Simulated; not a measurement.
# As2K6, r2SCAN: a self-consistent calculation at fixed positions

Program: an electronic-structure code (development build), plane waves with its own PAW datasets. The cell is a known structure type with other elements put in, then strained and with its atoms displaced. It was generated, and needn't be a real material.

## Input

Lengths are in Å, energies in eV and positions fractional. Keys for the starting density, mixing and convergence are left out.

```yaml
crystal:
  lattice:
    - [2.948834, 5.019647, -0.104043]
    - [-2.797298, 4.932158, -0.116306]
    - [0.021655, -0.224661, 9.94366]
  atoms:
    - { symbol: As, position: [0.314878, 0.351172, 0.253288] }
    - { symbol: As, position: [0.658292, 0.656654, 0.733449] }
    - { symbol: K, position: [0.318993, 0.349459, 0.599787] }
    - { symbol: K, position: [0.661524, 0.67984, 0.072791] }
    - { symbol: K, position: [0.346542, 0.333479, 0.934418] }
    - { symbol: K, position: [0.666999, 0.631409, 0.427987] }
    - { symbol: K, position: [0.011917, 0.978366, 0.249155] }
    - { symbol: K, position: [0.944291, 0.024473, 0.733848] }
kpoints:
  mp_grid: { grid: [4, 4, 2], shift: [0.5, 0.0, 0.5] }
magnetization:
  spin_polarized: false
scf:
  occupations: { method: cold, width: 0.1382 }
  lower_state_search: "off"
hamiltonian:
  pseudopotentials: { kind: paw }
  xc: r2scan
basis:
  ecutwfc: 500
```

## Result

- Free energy: -18987.3845 eV per cell, -2373.4231 eV per atom (its zero depends on the PAW datasets)
- Energy extrapolated to zero smearing: -18987.3845 eV per cell
- Valence electrons: 84
- k-points at the start of the run: 16
- Spin: not polarised

Electrons near each atom are the smooth valence density's integral over a sphere (radii in Å: As 1.40, K 1.40). The spheres may overlap, only waves up to 11 Å⁻¹ are summed, and the values aren't ionic charges.

| Atom | Electrons |
|---|---|
| As 1 | 13.95 |
| As 2 | 13.98 |
| K 3 | 7.85 |
| K 4 | 7.84 |
| K 5 | 7.85 |
| K 6 | 7.87 |
| K 7 | 7.87 |
| K 8 | 7.87 |

Long-wave Fourier components of the smooth valence density, as the integral over the cell of the density times exp(-iG·r), in electrons:

| h k l | d, Å | Re | Im |
|---|---|---|---|
| 0 0 1 | 9.936 | -1.77 | 0.77 |
| 1 0 0 | 5.041 | -13.1 | 0.72 |
| 1 1 0 | 4.970 | -10.4 | 0.91 |
| 0 0 2 | 4.968 | -24.6 | -5.17 |
| 0 1 0 | 4.909 | -16.6 | 0.01 |
| 1 0 -1 | 4.528 | 13.2 | 1.09 |
| 1 1 -1 | 4.527 | -12.1 | 1.71 |
| 1 0 1 | 4.463 | -15.3 | -3.74 |
| 0 1 -1 | 4.448 | 10.4 | -0.79 |
| 1 1 1 | 4.368 | 9.21 | 2.94 |
| 0 1 1 | 4.355 | -6.70 | -0.58 |
| 1 1 -2 | 3.595 | -6.10 | -3.82 |
| 1 0 -2 | 3.571 | -8.52 | 0.82 |
| 0 1 -2 | 3.539 | -7.65 | 1.16 |

This state isn't known to be the ground state.
